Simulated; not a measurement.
# GdCl, r2SCAN: a self-consistent calculation at fixed positions

Program: an electronic-structure code (development build), plane waves with its own PAW datasets. The cell is a known structure type with other elements put in, at an estimated volume. It was generated, and needn't be a real material.

## Input

Lengths are in Å, energies in eV and positions fractional. Keys for the starting density, mixing and convergence are left out.

```yaml
crystal:
  lattice:
    - [0.0, 3.102035, 3.102035]
    - [3.102035, 0.0, 3.102035]
    - [3.102035, 3.102035, 0.0]
  atoms:
    - { symbol: Gd, position: [0.5, 0.5, 0.5] }
    - { symbol: Cl, position: [0.0, 0.0, 0.0] }
kpoints:
  mp_grid: { grid: [5, 5, 5], shift: [0.0, 0.0, 0.0] }
magnetization:
  spin_polarized: false
scf:
  occupations: { method: cold, width: 0.0108 }
hamiltonian:
  pseudopotentials: { kind: paw }
  xc: r2scan
basis:
  ecutwfc: 500
```

## Result

- Free energy: -10425.0139 eV per cell, -5212.5070 eV per atom (its zero depends on the PAW datasets)
- Energy extrapolated to zero smearing: -10425.0139 eV per cell
- Valence electrons: 25
- k-points at the start of the run: 63 (the crystal's symmetry wasn't imposed)
- Spin: not polarised

Electrons near each atom are the smooth valence density's integral over a sphere (radii in Å: Gd 1.40, Cl 1.28). The spheres may overlap, only waves up to 11 Å⁻¹ are summed, and the values aren't ionic charges.

| Atom | Electrons |
|---|---|
| Gd 1 | 15.84 |
| Cl 2 | 6.22 |

Long-wave Fourier components of the smooth valence density, as its integral over the cell times exp(-iG·r), in electrons:

| h k l | d, Å | Re | Im |
|---|---|---|---|
| 0 1 0 | 3.582 | -7.78 | 0.00 |
| 1 0 0 | 3.582 | -7.76 | 0.00 |
| 1 1 1 | 3.582 | -7.76 | 0.00 |
| 0 0 1 | 3.582 | -7.78 | 0.00 |
| 0 1 1 | 3.102 | 14.6 | 0.00 |
| 1 0 1 | 3.102 | 14.6 | 0.00 |
| 1 1 0 | 3.102 | 14.6 | 0.00 |
| 0 1 -1 | 2.193 | 9.56 | 0.00 |
| 1 0 -1 | 2.193 | 9.56 | 0.00 |
| 1 1 2 | 2.193 | 9.57 | 0.00 |
| 1 2 1 | 2.193 | 9.56 | 0.00 |
| 1 -1 0 | 2.193 | 9.57 | 0.00 |
| 2 1 1 | 2.193 | 9.57 | 0.00 |
| 0 2 1 | 1.871 | -5.01 | 0.00 |

This state isn't known to be the ground state.
